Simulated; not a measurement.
# CaBa, r2SCAN: a self-consistent calculation at fixed positions

Program: an electronic-structure code (development build), plane waves with its own PAW datasets. The cell is a known structure type with other elements put in, then strained and with its atoms displaced. It was generated, and needn't be a real material.

## Input

Lengths are in Å, energies in eV and positions fractional. Keys for the starting density, mixing and convergence are left out.

```yaml
crystal:
  lattice:
    - [0.019879, 3.177335, 3.198873]
    - [3.163796, 0.007998, 3.210754]
    - [3.217385, 3.242805, -0.045591]
  atoms:
    - { symbol: Ca, position: [0.52237, 0.487552, 0.497362] }
    - { symbol: Ba, position: [0.032061, 0.980752, 0.947987] }
kpoints:
  mp_grid: { grid: [5, 5, 5], shift: [0.0, 0.0, 0.0] }
magnetization:
  spin_polarized: false
scf:
  occupations: { method: tetrahedron }
  lower_state_search: "off"
hamiltonian:
  pseudopotentials: { kind: paw }
  xc: r2scan
basis:
  ecutwfc: 500
```

## Result

- Free energy: -7784.2604 eV per cell, -3892.1302 eV per atom (its zero depends on the PAW datasets)
- Valence electrons: 20
- k-points at the start of the run: 63
- Spin: not polarised

Electrons near each atom are the smooth valence density's integral over a sphere (radii in Å: Ca 1.40, Ba 1.40). The spheres may overlap, only waves up to 11 Å⁻¹ are summed, and the values aren't ionic charges.

| Atom | Electrons |
|---|---|
| Ca 1 | 8.59 |
| Ba 2 | 7.51 |

Long-wave Fourier components of the smooth valence density, as its integral over the cell times exp(-iG·r), in electrons:

| h k l | d, Å | Re | Im |
|---|---|---|---|
| 0 0 1 | 3.764 | -2.03 | 1.42 |
| 1 1 1 | 3.694 | -1.93 | 1.43 |
| 0 1 0 | 3.680 | -1.83 | 0.06 |
| 1 0 0 | 3.663 | -1.85 | -0.02 |
| 1 1 0 | 3.227 | 9.51 | -0.66 |
| 1 0 1 | 3.205 | 9.36 | -0.23 |
| 0 1 1 | 3.180 | 8.93 | 2.13 |
| 0 1 -1 | 2.294 | 6.11 | -0.10 |
| 1 1 2 | 2.284 | 5.79 | 0.83 |
| 1 0 -1 | 2.277 | 5.77 | -1.55 |
| 2 1 1 | 2.254 | 5.89 | -0.72 |
| 1 2 1 | 2.254 | 5.84 | 0.74 |
| 1 -1 0 | 2.232 | 5.66 | -1.43 |
| 1 1 -1 | 1.961 | -2.73 | -0.10 |

This state isn't known to be the ground state.
